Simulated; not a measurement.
# BaEu2NiO5, PBE: a self-consistent calculation at fixed positions

Program: an electronic-structure code (development build), plane waves with its own PAW datasets. The cell is disordered. It was generated, and needn't be a real material.

## Input

Lengths are in Å, energies in eV and positions fractional. Keys for the starting density, mixing and convergence are left out.

```yaml
crystal:
  lattice:
    - [5.799101, -0.432114, 0.41752]
    - [-0.398912, 4.465639, 1.380114]
    - [-0.291368, 0.453462, 5.487581]
  atoms:
    - { symbol: Ba, position: [0.927404, 0.770835, 0.549292] }
    - { symbol: Eu, position: [0.394992, 0.597204, 0.388693] }
    - { symbol: Eu, position: [0.613782, 0.086314, 0.842369] }
    - { symbol: Ni, position: [0.628009, 0.188595, 0.298071] }
    - { symbol: O, position: [0.242561, 0.395371, 0.938411] }
    - { symbol: O, position: [0.060986, 0.243232, 0.662633] }
    - { symbol: O, position: [0.340497, 0.018432, 0.535404] }
    - { symbol: O, position: [0.292435, 0.12411, 0.220835] }
    - { symbol: O, position: [0.751876, 0.585974, 0.01272] }
kpoints:
  mp_grid: { grid: [3, 4, 4], shift: [0.0, 0.0, 0.5] }
magnetization:
  spin_polarized: false
scf:
  occupations: { method: fermi_dirac }
  lower_state_search: "off"
hamiltonian:
  pseudopotentials: { kind: paw }
  xc: pbe
basis:
  ecutwfc: 420
```

## Result

- Free energy: -32142.1525 eV per cell, -3571.3503 eV per atom (its zero depends on the PAW datasets)
- Energy extrapolated to zero smearing: -32141.3558 eV per cell
- Valence electrons: 92
- k-points at the start of the run: 24
- Spin: not polarised

Electrons near each atom are the smooth valence density's integral over a sphere (radii in Å: Ba 1.40, Eu 1.40, Ni 1.38, O 0.95). The spheres may overlap, only waves up to 11 Å⁻¹ are summed, and the values aren't ionic charges.

| Atom | Electrons |
|---|---|
| Ba 1 | 7.56 |
| Eu 2 | 14.92 |
| Eu 3 | 14.84 |
| Ni 4 | 18.08 |
| O 5 | 5.40 |
| O 6 | 5.52 |
| O 7 | 5.66 |
| O 8 | 5.59 |
| O 9 | 5.57 |

Long-wave Fourier components of the smooth valence density, as its integral over the cell times exp(-iG·r), in electrons:

| h k l | d, Å | Re | Im |
|---|---|---|---|
| 1 0 0 | 5.764 | -25.6 | 3.65 |
| 0 0 1 | 5.098 | -10.7 | -8.50 |
| 0 1 0 | 4.299 | 7.43 | -18.0 |
| 0 1 1 | 4.158 | -4.83 | -0.83 |
| 1 0 1 | 3.956 | 0.06 | 23.9 |
| 1 -1 0 | 3.724 | -11.3 | -1.00 |
| 1 0 -1 | 3.695 | 2.22 | -5.72 |
| 1 -1 -1 | 3.524 | 7.34 | -3.66 |
| 1 1 1 | 3.238 | -8.47 | -11.8 |
| 1 1 0 | 3.222 | -2.32 | 16.0 |
| 2 0 0 | 2.882 | -5.64 | -8.39 |
| 0 1 -1 | 2.802 | 0.82 | -7.37 |
| 0 1 2 | 2.687 | -8.23 | 16.6 |
| 1 -1 1 | 2.666 | -6.04 | 1.40 |

This state isn't known to be the ground state.
